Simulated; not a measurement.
# Ca2Au2Bi2Li2O4, a composed functional: a self-consistent calculation at fixed positions

Program: an electronic-structure code (development build), plane waves with its own PAW datasets. The cell is a stack of two films. It was generated, and needn't be a real material.

## Input

Lengths are in Å, energies in eV and positions fractional. Keys for the starting density, mixing and convergence are left out.

```yaml
crystal:
  lattice:
    - [4.821638, -0.022198, 0.01242]
    - [0.020177, -4.560855, -0.035328]
    - [0.027557, 0.086236, 11.274288]
  atoms:
    - { symbol: Ca, position: [0.767306, 0.96453, 0.263828] }
    - { symbol: Ca, position: [0.264978, 0.503007, 0.609716] }
    - { symbol: Au, position: [0.304088, 0.960168, 0.086808] }
    - { symbol: Au, position: [0.762521, 0.492928, 0.429331] }
    - { symbol: Bi, position: [0.274347, 0.501601, 0.256694] }
    - { symbol: Bi, position: [0.78674, 0.995443, 0.621608] }
    - { symbol: Li, position: [0.974422, 0.693282, 0.792388] }
    - { symbol: Li, position: [0.483194, 0.224163, 0.908166] }
    - { symbol: O, position: [0.371459, 0.880294, 0.801544] }
    - { symbol: O, position: [0.53852, 0.60431, 0.791389] }
    - { symbol: O, position: [0.037288, 0.369534, 0.926828] }
    - { symbol: O, position: [0.873391, 0.111779, 0.918123] }
kpoints:
  mp_grid: { grid: [4, 4, 2], shift: [0.5, 0.5, 0.5] }
magnetization:
  spin_polarized: false
scf:
  occupations: { method: fermi_dirac }
  lower_state_search: "off"
hamiltonian:
  pseudopotentials: { kind: paw }
  xc: { exchange: { rpw86: 0.75, b88: 0.25 }, correlation: lyp }
basis:
  ecutwfc: 420
```

## Result

- Free energy: -57689.7209 eV per cell, -4807.4767 eV per atom (its zero depends on the PAW datasets)
- Energy extrapolated to zero smearing: -57689.5778 eV per cell
- Valence electrons: 118
- k-points at the start of the run: 16
- Spin: not polarised

Electrons near each atom are the smooth valence density's integral over a sphere (radii in Å: Ca 1.40, Au 1.40, Bi 1.40, Li 1.40, O 0.95). The spheres may overlap, only waves up to 11 Å⁻¹ are summed, and the values aren't ionic charges.

| Atom | Electrons |
|---|---|
| Ca 1 | 8.48 |
| Ca 2 | 8.46 |
| Au 3 | 17.72 |
| Au 4 | 17.84 |
| Bi 5 | 12.88 |
| Bi 6 | 12.87 |
| Li 7 | 3.01 |
| Li 8 | 3.17 |
| O 9 | 5.58 |
| O 10 | 5.60 |
| O 11 | 5.59 |
| O 12 | 5.60 |

Long-wave Fourier components of the smooth valence density, as its integral over the cell times exp(-iG·r), in electrons:

| h k l | d, Å | Re | Im |
|---|---|---|---|
| 0 0 1 | 11.273 | -2.85 | -3.99 |
| 0 0 2 | 5.637 | -4.13 | -0.65 |
| 1 0 0 | 4.821 | -3.03 | 0.88 |
| 0 1 0 | 4.560 | -1.00 | 4.81 |
| 1 0 1 | 4.441 | -9.00 | -26.0 |
| 1 0 -1 | 4.425 | 3.71 | -27.6 |
| 0 1 -1 | 4.250 | 24.6 | -7.28 |
| 0 1 1 | 4.205 | 22.7 | 2.57 |
| 0 0 3 | 3.758 | -0.09 | 6.06 |
| 1 0 2 | 3.673 | -11.7 | 12.3 |
| 1 0 -2 | 3.655 | 28.1 | 2.75 |
| 0 1 -2 | 3.572 | -5.43 | 12.4 |
| 0 1 2 | 3.519 | 7.25 | -35.3 |
| 1 1 0 | 3.328 | 3.65 | -2.87 |

This state isn't known to be the ground state.
